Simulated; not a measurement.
# Au4S8Na4, PBE: a self-consistent calculation at fixed positions

Program: an electronic-structure code (development build), plane waves with its own PAW datasets. The cell is a known structure type with other elements put in, then strained and with its atoms displaced. It was generated, and needn't be a real material.

## Input

Lengths are in Å, energies in eV and positions fractional. Keys for the starting density, mixing and convergence are left out.

```yaml
crystal:
  lattice:
    - [6.844484, -0.062244, -0.009309]
    - [-0.074557, 8.213655, -0.036532]
    - [-1.73798, -0.012577, 6.340928]
  atoms:
    - { symbol: Au, position: [0.227468, 0.616024, 0.985491] }
    - { symbol: Au, position: [0.79296, 0.134352, 0.511954] }
    - { symbol: Au, position: [0.761445, 0.363385, 0.991589] }
    - { symbol: Au, position: [0.206335, 0.855697, 0.511946] }
    - { symbol: S, position: [0.40344, 0.843656, 0.24725] }
    - { symbol: S, position: [0.597532, 0.327637, 0.260535] }
    - { symbol: S, position: [0.587958, 0.165616, 0.73755] }
    - { symbol: S, position: [0.419325, 0.66825, 0.752391] }
    - { symbol: Na, position: [0.274077, 0.366643, 0.505604] }
    - { symbol: Na, position: [0.734261, 0.879039, 0.015677] }
    - { symbol: Na, position: [0.701526, 0.636203, 0.518587] }
    - { symbol: Na, position: [0.290823, 0.131849, 0.005358] }
    - { symbol: S, position: [0.975979, 0.574064, 0.230339] }
    - { symbol: S, position: [0.010774, 0.073019, 0.285551] }
    - { symbol: S, position: [0.02144, 0.424134, 0.791604] }
    - { symbol: S, position: [0.983829, 0.923354, 0.726969] }
kpoints:
  mp_grid: { grid: [3, 3, 3], shift: [0.5, 0.0, 0.5] }
magnetization:
  spin_polarized: false
scf:
  occupations: { method: fermi_dirac }
  lower_state_search: "off"
hamiltonian:
  pseudopotentials: { kind: paw }
  xc: pbe
basis:
  ecutwfc: 420
```

## Result

- Free energy: -65766.6235 eV per cell, -4110.4140 eV per atom (its zero depends on the PAW datasets)
- Energy extrapolated to zero smearing: -65766.6171 eV per cell
- Valence electrons: 160
- k-points at the start of the run: 14
- Spin: not polarised

Electrons near each atom are the smooth valence density's integral over a sphere (radii in Å: Au 1.40, S 1.32, Na 1.40). The spheres may overlap, only waves up to 11 Å⁻¹ are summed, and the values aren't ionic charges.

| Atom | Electrons |
|---|---|
| Au 1 | 17.94 |
| Au 2 | 17.96 |
| Au 3 | 17.89 |
| Au 4 | 17.85 |
| S 5 | 5.22 |
| S 6 | 5.34 |
| S 7 | 5.40 |
| S 8 | 5.39 |
| Na 9 | 8.23 |
| Na 10 | 8.25 |
| Na 11 | 8.22 |
| Na 12 | 8.24 |
| S 13 | 5.15 |
| S 14 | 5.26 |
| S 15 | 5.37 |
| S 16 | 5.30 |

Long-wave Fourier components of the smooth valence density, as its integral over the cell times exp(-iG·r), in electrons:

| h k l | d, Å | Re | Im |
|---|---|---|---|
| 0 1 0 | 8.212 | -0.89 | -1.36 |
| 1 0 0 | 6.598 | 9.22 | 0.56 |
| 0 0 1 | 6.338 | -0.47 | 4.98 |
| 1 0 -1 | 5.333 | -4.78 | -0.17 |
| 1 -1 0 | 5.194 | -27.9 | 1.64 |
| 1 1 0 | 5.094 | 34.0 | 3.55 |
| 0 1 -1 | 5.040 | -23.0 | -0.16 |
| 0 1 1 | 4.996 | -24.5 | -3.79 |
| 1 -1 -1 | 4.490 | -7.07 | 0.91 |
| 1 1 -1 | 4.455 | -9.27 | -1.20 |
| 0 2 0 | 4.106 | -6.08 | -0.04 |
| 1 0 1 | 4.063 | -2.75 | 0.49 |
| 1 -1 1 | 3.668 | -17.2 | -2.28 |
| 1 1 1 | 3.616 | -17.8 | 5.27 |

This state isn't known to be the ground state.
